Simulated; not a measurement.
# Ca16O16, PBE +U: a self-consistent calculation at fixed positions

Program: an electronic-structure code (development build), plane waves with its own PAW datasets. The cell is a crystal's, with a point defect. It was generated, and needn't be a real material.

## Input

Lengths are in Å, energies in eV and positions fractional. Keys for the starting density, mixing and convergence are left out.

```yaml
crystal:
  lattice:
    - [-4.86971215, 4.86971215, 4.86971215]
    - [4.86971215, -4.86971215, 4.86971215]
    - [4.86971215, 4.86971215, -4.86971215]
  atoms:
    - { symbol: Ca, position: [0.988025022, 0.988025022, 0.0] }
    - { symbol: Ca, position: [0.988025022, 0.25, 0.738025022] }
    - { symbol: Ca, position: [0.0, 0.5, 0.5] }
    - { symbol: Ca, position: [0.0, 0.75, 0.25] }
    - { symbol: Ca, position: [0.25, 0.988025022, 0.738025022] }
    - { symbol: Ca, position: [0.25, 0.25, 0.5] }
    - { symbol: Ca, position: [0.25, 0.511974978, 0.261974978] }
    - { symbol: Ca, position: [0.25, 0.75, 0.0] }
    - { symbol: Ca, position: [0.5, 0.0, 0.5] }
    - { symbol: Ca, position: [0.511974978, 0.25, 0.261974978] }
    - { symbol: Ca, position: [0.511974978, 0.511974978, 0.0] }
    - { symbol: Ca, position: [0.5, 0.75, 0.75] }
    - { symbol: Ca, position: [0.75, 0.0, 0.25] }
    - { symbol: Ca, position: [0.75, 0.25, 0.0] }
    - { symbol: Ca, position: [0.75, 0.5, 0.75] }
    - { symbol: Ca, position: [0.75, 0.75, 0.5] }
    - { symbol: O, position: [0.5, 0.5, 0.5] }
    - { symbol: O, position: [0.5, 0.75, 0.25] }
    - { symbol: O, position: [0.5, 0.0, 0.0] }
    - { symbol: O, position: [0.5, 0.25, 0.75] }
    - { symbol: O, position: [0.75, 0.5, 0.25] }
    - { symbol: O, position: [0.75, 0.75, 0.0] }
    - { symbol: O, position: [0.75, 0.0, 0.75] }
    - { symbol: O, position: [0.75, 0.25, 0.5] }
    - { symbol: O, position: [0.0, 0.5, 0.0] }
    - { symbol: O, position: [0.0, 0.75, 0.75] }
    - { symbol: O, position: [0.0, 0.0, 0.5] }
    - { symbol: O, position: [0.0, 0.25, 0.25] }
    - { symbol: O, position: [0.25, 0.5, 0.75] }
    - { symbol: O, position: [0.25, 0.75, 0.5] }
    - { symbol: O, position: [0.25, 0.0, 0.25] }
    - { symbol: O, position: [0.25, 0.25, 0.0], spin: 1.0 }
kpoints:
  mp_grid: { grid: [3, 3, 3], shift: [0.0, 0.0, 0.0] }
magnetization:
  spin_polarized: true
scf:
  occupations: { method: fermi_dirac }
hamiltonian:
  pseudopotentials: { kind: paw }
  xc: pbe
  hubbard:
    projectors: all-electron-ortho-atomic
    sites: [{ species: O, l: p, u_eff: 5.67 }]
basis:
  ecutwfc: 420
total_charge: 1
```

## Result

- Free energy: -38189.0875 eV per cell, -1193.4090 eV per atom (its zero depends on the PAW datasets)
- Energy extrapolated to zero smearing: -38189.0874 eV per cell
- Valence electrons: 255
- k-points at the start of the run: 14 (the crystal's symmetry wasn't imposed)
- Spin: collinear

Electrons near each atom are the smooth valence density's integral over a sphere (radii in Å: Ca 1.40, O 0.95). The spheres may overlap, only waves up to 11 Å⁻¹ are summed, and the values aren't ionic charges. The spin moments are the program's own, from other spheres that don't overlap.

| Atom | Electrons | Spin moment, μB |
|---|---|---|
| Ca 1 | 8.55 | 0.00 |
| Ca 2 | 8.55 | 0.00 |
| Ca 3 | 8.55 | 0.00 |
| Ca 4 | 8.55 | 0.00 |
| Ca 5 | 8.55 | 0.00 |
| Ca 6 | 8.55 | 0.00 |
| Ca 7 | 8.55 | 0.00 |
| Ca 8 | 8.54 | 0.00 |
| Ca 9 | 8.55 | 0.00 |
| Ca 10 | 8.55 | 0.00 |
| Ca 11 | 8.55 | 0.00 |
| Ca 12 | 8.55 | 0.00 |
| Ca 13 | 8.55 | 0.00 |
| Ca 14 | 8.54 | 0.00 |
| Ca 15 | 8.55 | 0.00 |
| Ca 16 | 8.54 | 0.00 |
| O 17 | 5.72 | 0.01 |
| O 18 | 5.72 | 0.00 |
| O 19 | 5.72 | 0.00 |
| O 20 | 5.72 | 0.01 |
| O 21 | 5.72 | 0.00 |
| O 22 | 5.74 | 0.00 |
| O 23 | 5.72 | 0.00 |
| O 24 | 5.74 | 0.00 |
| O 25 | 5.72 | 0.00 |
| O 26 | 5.72 | 0.00 |
| O 27 | 5.72 | 0.01 |
| O 28 | 5.72 | 0.01 |
| O 29 | 5.72 | 0.01 |
| O 30 | 5.74 | 0.00 |
| O 31 | 5.72 | 0.01 |
| O 32 | 5.45 | 0.88 |

Long-wave Fourier components of the smooth valence density, as its integral over the cell times exp(-iG·r), in electrons:

| h k l | d, Å | Re | Im |
|---|---|---|---|
| 0 0 1 | 6.887 | -2.82 | 0.00 |
| 0 1 0 | 6.887 | 0.00 | 2.86 |
| 0 1 -1 | 6.887 | 0.00 | 2.82 |
| 1 0 0 | 6.887 | 0.00 | 2.86 |
| 1 0 -1 | 6.887 | 0.00 | 2.82 |
| 1 -1 0 | 6.887 | -2.86 | 0.00 |
| 1 1 -1 | 4.870 | 0.28 | 0.00 |
| 1 -1 1 | 4.870 | -0.28 | 0.00 |
| 1 -1 -1 | 4.870 | -0.28 | 0.00 |
| 0 1 1 | 3.976 | 0.00 | 2.25 |
| 0 1 -2 | 3.976 | 0.00 | 2.12 |
| 0 2 -1 | 3.976 | 2.25 | 0.00 |
| 1 0 1 | 3.976 | 0.00 | 2.25 |
| 1 0 -2 | 3.976 | 0.00 | 2.12 |

This state isn't known to be the ground state.
